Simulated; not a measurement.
# SbN2Ca6, PBE: a self-consistent calculation at fixed positions

Program: an electronic-structure code (development build), plane waves with its own PAW datasets. The cell is a crystal's, with a point defect. It was generated, and needn't be a real material.

## Input

Lengths are in Å, energies in eV and positions fractional. Keys for the starting density, mixing and convergence are left out.

```yaml
crystal:
  lattice:
    - [9.959094, -0.084656, -0.022242]
    - [-0.042328, 5.014217, -0.014872]
    - [-0.011121, -0.014872, 5.011882]
  atoms:
    - { symbol: Sb, position: [0.752473, 0.499642, 0.494401] }
    - { symbol: "N", position: [0.004986, 0.993336, 0.004208] }
    - { symbol: "N", position: [0.500178, 0.98774, 0.998928] }
    - { symbol: Ca, position: [0.001956, 0.493504, 0.512045] }
    - { symbol: Ca, position: [0.498343, 0.495515, 0.489807] }
    - { symbol: Ca, position: [0.253559, 0.991057, 0.496971] }
    - { symbol: Ca, position: [0.751932, 0.005751, 0.501981] }
    - { symbol: Ca, position: [0.254647, 0.510352, 0.005374] }
    - { symbol: Ca, position: [0.756701, 0.49914, 0.002903] }
kpoints:
  mp_grid: { grid: [2, 4, 4], shift: [0.5, 0.5, 0.5] }
magnetization:
  spin_polarized: true
scf:
  occupations: { method: fermi_dirac }
hamiltonian:
  pseudopotentials: { kind: paw }
  xc: pbe
total_charge: 2
basis:
  ecutwfc: 420
```

## Result

- Free energy: -18157.2498 eV per cell, -2017.4722 eV per atom (its zero depends on the PAW datasets)
- Energy extrapolated to zero smearing: -18157.1493 eV per cell
- Valence electrons: 83
- k-points at the start of the run: 16
- Spin: collinear
- Total spin moment of the cell: about -0.9 μB

Electrons near each atom are the smooth valence density's integral over a sphere (radii in Å: Sb 1.40, N 1.02, Ca 1.40). The spheres may overlap, only waves up to 11 Å⁻¹ are summed, and the values aren't ionic charges. The spin moments are the program's own, from other spheres that don't overlap.

| Atom | Electrons | Spin moment, μB |
|---|---|---|
| Sb 1 | 13.99 | -0.01 |
| N 2 | 4.20 | -0.47 |
| N 3 | 4.20 | -0.45 |
| Ca 4 | 8.51 | 0.00 |
| Ca 5 | 8.48 | 0.00 |
| Ca 6 | 8.26 | 0.01 |
| Ca 7 | 8.70 | 0.01 |
| Ca 8 | 8.27 | 0.00 |
| Ca 9 | 8.70 | 0.01 |

Long-wave Fourier components of the smooth valence density, as its integral over the cell times exp(-iG·r), in electrons:

| h k l | d, Å | Re | Im |
|---|---|---|---|
| 1 0 0 | 9.958 | 0.25 | 14.0 |
| 0 1 0 | 5.014 | -18.6 | 0.60 |
| 0 0 1 | 5.012 | -18.6 | -0.89 |
| 2 0 0 | 4.979 | -18.5 | 1.69 |
| 1 -1 0 | 4.509 | -1.57 | -11.5 |
| 1 0 -1 | 4.485 | -0.10 | -12.6 |
| 1 0 1 | 4.469 | 0.06 | -10.9 |
| 1 1 0 | 4.448 | 0.87 | -12.0 |
| 2 -1 0 | 3.563 | 5.62 | -0.59 |
| 0 1 -1 | 3.555 | 5.60 | 0.67 |
| 2 0 -1 | 3.540 | 5.59 | -0.82 |
| 0 1 1 | 3.534 | 5.63 | 1.67 |
| 2 0 1 | 3.524 | 5.67 | 0.63 |
| 2 1 0 | 3.503 | 5.48 | -1.45 |

This state isn't known to be the ground state.
